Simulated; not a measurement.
# Pb2I2F2, PBE: a self-consistent calculation at fixed positions

Program: an electronic-structure code (development build), plane waves with its own PAW datasets. The cell matches entry 2200401 of the Crystallography Open Database, at 0.980 times its volume per atom.

## Input

Lengths are in Å, energies in eV and positions fractional. Keys for the starting density, mixing and convergence are left out.

```yaml
crystal:
  lattice:
    - [4.208295, 0.0, 0.0]
    - [0.0, 4.208295, 0.0]
    - [0.0, 0.0, 8.739556]
  atoms:
    - { symbol: Pb, position: [0.25, 0.25, 0.16392] }
    - { symbol: Pb, position: [0.75, 0.75, 0.83608] }
    - { symbol: I, position: [0.25, 0.25, 0.66297] }
    - { symbol: I, position: [0.75, 0.75, 0.33703] }
    - { symbol: F, position: [0.75, 0.25, 0.0] }
    - { symbol: F, position: [0.25, 0.75, 0.0] }
kpoints:
  mp_grid: { grid: [4, 4, 2], shift: [0.5, 0.5, 0.5] }
magnetization:
  spin_polarized: false
scf:
  occupations: { method: fermi_dirac, width: 0.0293 }
  lower_state_search: "off"
hamiltonian:
  pseudopotentials: { kind: paw }
  xc: pbe
basis:
  ecutwfc: 420
```

## Result

- Free energy: -40458.7248 eV per cell, -6743.1208 eV per atom (its zero depends on the PAW datasets)
- Energy extrapolated to zero smearing: -40458.7248 eV per cell
- Valence electrons: 76
- k-points at the start of the run: 3
- Spin: not polarised

Electrons near each atom are the smooth valence density's integral over a sphere (radii in Å: Pb 1.40, I 1.40, F 0.96). The spheres may overlap, only waves up to 11 Å⁻¹ are summed, and the values aren't ionic charges.

| Atom | Electrons |
|---|---|
| Pb 1 | 11.77 |
| Pb 2 | 11.77 |
| I 3 | 15.10 |
| I 4 | 15.10 |
| F 5 | 6.67 |
| F 6 | 6.67 |

Long-wave Fourier components of the smooth valence density, as its integral over the cell times exp(-iG·r), in electrons:

| h k l | d, Å | Re | Im |
|---|---|---|---|
| 0 0 1 | 8.740 | 10.2 | 0.00 |
| 0 0 2 | 4.370 | -8.81 | 0.00 |
| 0 1 1 | 3.792 | 5.09 | 0.00 |
| 0 1 -1 | 3.792 | -5.09 | 0.00 |
| 1 0 1 | 3.792 | 5.09 | 0.00 |
| 1 0 -1 | 3.792 | -5.09 | 0.00 |
| 0 1 2 | 3.031 | -31.4 | 0.00 |
| 0 1 -2 | 3.031 | 31.4 | 0.00 |
| 1 0 2 | 3.031 | -31.4 | 0.00 |
| 1 0 -2 | 3.031 | 31.4 | 0.00 |
| 1 1 0 | 2.976 | -23.8 | 0.00 |
| 1 -1 0 | 2.976 | 23.8 | 0.00 |
| 0 0 3 | 2.913 | 15.9 | 0.00 |
| 1 1 1 | 2.817 | 13.4 | 0.00 |

This state isn't known to be the ground state.
